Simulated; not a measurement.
# F6K2Co2, PBE: a self-consistent calculation at fixed positions

Program: an electronic-structure code (development build), plane waves with its own PAW datasets. The cell is a known structure type with other elements put in, at an estimated volume. It was generated, and needn't be a real material.

## Input

Lengths are in Å, energies in eV and positions fractional. Keys for the starting density, mixing and convergence are left out.

```yaml
crystal:
  lattice:
    - [8.37018, 0.0, 0.0]
    - [0.0, 4.18509, 0.0]
    - [0.0, 0.0, 4.18509]
  symmetry: { detect: false, time_reversal: true }
  atoms:
    - { symbol: F, position: [0.25, 0.0, 0.0] }
    - { symbol: F, position: [0.75, 0.0, 0.0] }
    - { symbol: F, position: [0.0, 0.5, 0.0] }
    - { symbol: F, position: [0.5, 0.5, 0.0] }
    - { symbol: F, position: [0.0, 0.0, 0.5] }
    - { symbol: F, position: [0.5, 0.0, 0.5] }
    - { symbol: K, position: [0.25, 0.5, 0.5] }
    - { symbol: K, position: [0.75, 0.5, 0.5] }
    - { symbol: Co, position: [0.0, 0.0, 0.0], spin: 3.0 }
    - { symbol: Co, position: [0.5, 0.0, 0.0], spin: 3.0 }
kpoints:
  mp_grid: { grid: [2, 4, 4], shift: [0.0, 0.0, 0.0] }
magnetization:
  spin_polarized: true
  magnetic_field: 4.85
scf:
  occupations: { method: fermi_dirac }
  lower_state_search: standard
hamiltonian:
  pseudopotentials: { kind: paw }
  xc: pbe
basis:
  ecutwfc: 420
```

## Result

- Free energy: -18183.2426 eV per cell, -1818.3243 eV per atom (its zero depends on the PAW datasets)
- Energy extrapolated to zero smearing: -18183.1996 eV per cell
- Valence electrons: 94
- k-points at the start of the run: 20
- Spin: collinear
- Total spin moment of the cell: about 0.0 μB

Electrons near each atom are the smooth valence density's integral over a sphere (radii in Å: F 0.96, K 1.40, Co 1.39). The spheres may overlap, only waves up to 11 Å⁻¹ are summed, and the values aren't ionic charges. The spin moments are the program's own, from other spheres that don't overlap.

| Atom | Electrons | Spin moment, μB |
|---|---|---|
| F 1 | 6.70 | 0.00 |
| F 2 | 6.70 | 0.00 |
| F 3 | 6.70 | -0.07 |
| F 4 | 6.70 | 0.07 |
| F 5 | 6.70 | -0.07 |
| F 6 | 6.70 | 0.07 |
| K 7 | 7.76 | 0.00 |
| K 8 | 7.76 | 0.00 |
| Co 9 | 16.20 | -2.57 |
| Co 10 | 16.20 | 2.57 |

Long-wave Fourier components of the smooth valence density, as its integral over the cell times exp(-iG·r), in electrons:

| h k l | d, Å | Re | Im |
|---|---|---|---|
| 0 0 1 | 4.185 | 27.9 | 0.00 |
| 0 1 0 | 4.185 | 27.9 | 0.00 |
| 2 0 0 | 4.185 | 27.9 | 0.00 |
| 1 1 0 | 3.743 | -0.02 | 0.00 |
| 1 -1 0 | 3.743 | 0.03 | 0.00 |
| 0 1 1 | 2.959 | 23.7 | 0.00 |
| 0 1 -1 | 2.959 | 23.7 | 0.00 |
| 2 0 1 | 2.959 | 23.6 | 0.00 |
| 2 0 -1 | 2.959 | 23.7 | 0.00 |
| 2 1 0 | 2.959 | 23.7 | 0.00 |
| 2 -1 0 | 2.959 | 23.7 | 0.00 |
| 1 1 1 | 2.790 | 0.03 | 0.00 |
| 1 1 -1 | 2.790 | -0.05 | 0.00 |
| 1 -1 1 | 2.790 | -0.03 | 0.00 |

This state isn't known to be the ground state.
